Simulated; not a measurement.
# Nd2Sb4Cu2, PBE: a self-consistent calculation at fixed positions

Program: an electronic-structure code (development build), plane waves with its own PAW datasets. The cell is strained, with displaced atoms. It was generated, and needn't be a real material.

## Input

Lengths are in Å, energies in eV and positions fractional. Keys for the starting density, mixing and convergence are left out.

```yaml
crystal:
  lattice:
    - [4.418354, 0.009325, -0.002411]
    - [0.009325, 4.344019, -0.046016]
    - [-0.005657, -0.107997, 10.176518]
  atoms:
    - { symbol: Nd, position: [0.247237, 0.258128, 0.252577] }
    - { symbol: Nd, position: [0.74052, 0.756682, 0.747735] }
    - { symbol: Sb, position: [0.244955, 0.251645, 0.658094] }
    - { symbol: Sb, position: [0.757463, 0.752943, 0.340672] }
    - { symbol: Sb, position: [0.755902, 0.257005, 0.496904] }
    - { symbol: Sb, position: [0.250204, 0.746115, 0.508684] }
    - { symbol: Cu, position: [0.738711, 0.255253, 0.999128] }
    - { symbol: Cu, position: [0.258506, 0.74102, 0.002599] }
kpoints:
  mp_grid: { grid: [4, 4, 2], shift: [0.0, 0.5, 0.5] }
magnetization:
  spin_polarized: false
scf:
  occupations: { method: fermi_dirac }
  lower_state_search: "off"
hamiltonian:
  pseudopotentials: { kind: paw }
  xc: pbe
basis:
  ecutwfc: 420
```

## Result

- Free energy: -53842.1124 eV per cell, -6730.2641 eV per atom (its zero depends on the PAW datasets)
- Energy extrapolated to zero smearing: -53841.4938 eV per cell
- Valence electrons: 126
- k-points at the start of the run: 16
- Spin: not polarised

Electrons near each atom are the smooth valence density's integral over a sphere (radii in Å: Nd 1.40, Sb 1.40, Cu 1.40). The spheres may overlap, only waves up to 11 Å⁻¹ are summed, and the values aren't ionic charges.

| Atom | Electrons |
|---|---|
| Nd 1 | 11.55 |
| Nd 2 | 11.56 |
| Sb 3 | 13.46 |
| Sb 4 | 13.41 |
| Sb 5 | 13.51 |
| Sb 6 | 13.51 |
| Cu 7 | 18.08 |
| Cu 8 | 18.08 |

Long-wave Fourier components of the smooth valence density, as its integral over the cell times exp(-iG·r), in electrons:

| h k l | d, Å | Re | Im |
|---|---|---|---|
| 0 0 1 | 10.175 | -7.05 | 0.24 |
| 0 0 2 | 5.087 | 27.8 | -1.27 |
| 1 0 0 | 4.418 | -1.16 | -0.03 |
| 0 1 0 | 4.343 | -2.26 | 0.00 |
| 1 0 -1 | 4.054 | -3.97 | 0.90 |
| 1 0 1 | 4.051 | -1.76 | -0.77 |
| 0 1 -1 | 4.026 | -1.00 | -0.50 |
| 0 1 1 | 3.964 | -0.40 | 0.63 |
| 0 0 3 | 3.392 | 31.6 | 0.76 |
| 0 1 -2 | 3.338 | 12.8 | -0.46 |
| 1 0 -2 | 3.338 | 17.4 | -0.29 |
| 1 0 2 | 3.334 | -20.5 | 0.10 |
| 0 1 2 | 3.269 | -16.5 | 0.04 |
| 1 1 0 | 3.104 | 15.9 | 0.58 |

This state isn't known to be the ground state.
